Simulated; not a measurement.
# Cr2Cl6W, a composed functional: a self-consistent calculation at fixed positions

Program: an electronic-structure code (development build), plane waves with its own PAW datasets. The cell is a known structure type with other elements put in, at an estimated volume. It was generated, and needn't be a real material.

## Input

Lengths are in Å, energies in eV and positions fractional. Keys for the starting density, mixing and convergence are left out.

```yaml
crystal:
  lattice:
    - [0.0, 4.588812, 4.588812]
    - [4.588812, 0.0, 4.588812]
    - [4.588812, 4.588812, 0.0]
  atoms:
    - { symbol: Cr, position: [0.25, 0.25, 0.25] }
    - { symbol: Cr, position: [0.75, 0.75, 0.75] }
    - { symbol: Cl, position: [0.75979, 0.24021, 0.24021] }
    - { symbol: Cl, position: [0.24021, 0.75979, 0.24021] }
    - { symbol: Cl, position: [0.24021, 0.75979, 0.75979] }
    - { symbol: Cl, position: [0.75979, 0.24021, 0.75979] }
    - { symbol: Cl, position: [0.24021, 0.24021, 0.75979] }
    - { symbol: Cl, position: [0.75979, 0.75979, 0.24021] }
    - { symbol: W, position: [0.0, 0.0, 0.0] }
kpoints:
  mp_grid: { grid: [4, 4, 4], shift: [0.0, 0.0, 0.0] }
magnetization:
  spin_polarized: false
scf:
  occupations: { method: gaussian, width: 0.1034 }
  lower_state_search: "off"
hamiltonian:
  pseudopotentials: { kind: paw }
  xc: { exchange: r2scan, correlation: pbesol }
total_charge: 2
basis:
  ecutwfc: 500
```

## Result

- Free energy: -23712.4864 eV per cell, -2634.7207 eV per atom (its zero depends on the PAW datasets)
- Energy extrapolated to zero smearing: -23712.4607 eV per cell
- Valence electrons: 82
- k-points at the start of the run: 8
- Spin: not polarised

Electrons near each atom are the smooth valence density's integral over a sphere (radii in Å: Cr 1.40, Cl 1.28, W 1.40). The spheres may overlap, only waves up to 11 Å⁻¹ are summed, and the values aren't ionic charges.

| Atom | Electrons |
|---|---|
| Cr 1 | 12.23 |
| Cr 2 | 12.23 |
| Cl 3 | 6.33 |
| Cl 4 | 6.33 |
| Cl 5 | 6.33 |
| Cl 6 | 6.33 |
| Cl 7 | 6.33 |
| Cl 8 | 6.33 |
| W 9 | 13.10 |

Long-wave Fourier components of the smooth valence density, as its integral over the cell times exp(-iG·r), in electrons:

| h k l | d, Å | Re | Im |
|---|---|---|---|
| 0 0 1 | 5.299 | 13.0 | 0.00 |
| 0 1 0 | 5.299 | 13.0 | 0.00 |
| 1 0 0 | 5.299 | 13.0 | 0.00 |
| 1 1 1 | 5.299 | 13.0 | 0.00 |
| 0 1 1 | 4.589 | -1.78 | 0.00 |
| 1 0 1 | 4.589 | -1.78 | 0.00 |
| 1 1 0 | 4.589 | -1.78 | 0.00 |
| 0 1 -1 | 3.245 | 19.5 | 0.00 |
| 1 0 -1 | 3.245 | 19.5 | 0.00 |
| 1 1 2 | 3.245 | 19.5 | 0.00 |
| 1 -1 0 | 3.245 | 19.5 | 0.00 |
| 1 2 1 | 3.245 | 19.5 | 0.00 |
| 2 1 1 | 3.245 | 19.5 | 0.00 |
| 0 1 2 | 2.767 | 6.19 | 0.00 |

This state isn't known to be the ground state.
